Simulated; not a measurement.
# PtO6Ba2Ni, a composed functional: a self-consistent calculation at fixed positions

Program: an electronic-structure code (development build), plane waves with its own PAW datasets. The cell is a known structure type with other elements put in, then strained and with its atoms displaced. It was generated, and needn't be a real material.

## Input

Lengths are in Å, energies in eV and positions fractional. Keys for the starting density, mixing and convergence are left out.

```yaml
crystal:
  lattice:
    - [2.952201, 3.009989, 4.174649]
    - [2.942491, -3.003185, 4.19349]
    - [5.9196, 0.01276, 0.01647]
  atoms:
    - { symbol: Pt, position: [0.501079, 0.492245, 0.967721] }
    - { symbol: O, position: [0.171428, 0.7257, 0.339995] }
    - { symbol: O, position: [0.753759, 0.260691, 0.707596] }
    - { symbol: O, position: [0.769716, 0.246643, 0.232492] }
    - { symbol: O, position: [0.202658, 0.749534, 0.777135] }
    - { symbol: Ba, position: [0.714133, 0.766506, 0.305906] }
    - { symbol: Ba, position: [0.225229, 0.284495, 0.737049] }
    - { symbol: Ni, position: [0.994454, 0.009532, 0.479698] }
    - { symbol: O, position: [0.267468, 0.242379, 0.228883] }
    - { symbol: O, position: [0.739645, 0.816805, 0.695828] }
kpoints:
  mp_grid: { grid: [4, 4, 4], shift: [0.0, 0.5, 0.0] }
magnetization:
  spin_polarized: false
scf:
  occupations: { method: cold, width: 0.0724 }
  lower_state_search: "off"
hamiltonian:
  pseudopotentials: { kind: paw }
  xc: { exchange: r2scan, correlation: pbesol }
basis:
  ecutwfc: 500
```

## Result

- Free energy: -33767.0504 eV per cell, -3376.7050 eV per atom (its zero depends on the PAW datasets)
- Energy extrapolated to zero smearing: -33767.0534 eV per cell
- Valence electrons: 92
- k-points at the start of the run: 32
- Spin: not polarised

Electrons near each atom are the smooth valence density's integral over a sphere (radii in Å: Pt 1.40, O 0.95, Ba 1.40, Ni 1.38). The spheres may overlap, only waves up to 11 Å⁻¹ are summed, and the values aren't ionic charges.

| Atom | Electrons |
|---|---|
| Pt 1 | 16.75 |
| O 2 | 5.59 |
| O 3 | 5.61 |
| O 4 | 5.56 |
| O 5 | 5.57 |
| Ba 6 | 7.39 |
| Ba 7 | 7.36 |
| Ni 8 | 17.99 |
| O 9 | 5.61 |
| O 10 | 5.58 |

Long-wave Fourier components of the smooth valence density, as its integral over the cell times exp(-iG·r), in electrons:

| h k l | d, Å | Re | Im |
|---|---|---|---|
| 0 1 0 | 4.889 | 2.01 | -2.05 |
| 1 0 0 | 4.871 | 4.95 | 1.47 |
| 0 0 1 | 4.830 | -8.12 | 1.57 |
| 1 1 1 | 4.829 | -1.81 | 1.55 |
| 1 0 1 | 4.226 | -27.2 | -6.97 |
| 0 1 1 | 4.211 | -28.5 | -8.95 |
| 1 1 0 | 4.176 | 27.0 | 5.71 |
| 1 -1 0 | 3.007 | 21.3 | 2.04 |
| 0 1 -1 | 2.975 | -21.0 | -0.30 |
| 1 2 1 | 2.969 | -21.4 | -2.45 |
| 2 1 1 | 2.966 | -20.7 | -6.61 |
| 1 0 -1 | 2.961 | -22.8 | 0.74 |
| 1 1 2 | 2.960 | 20.1 | 8.27 |
| 1 -1 1 | 2.558 | -4.41 | -2.75 |

This state isn't known to be the ground state.
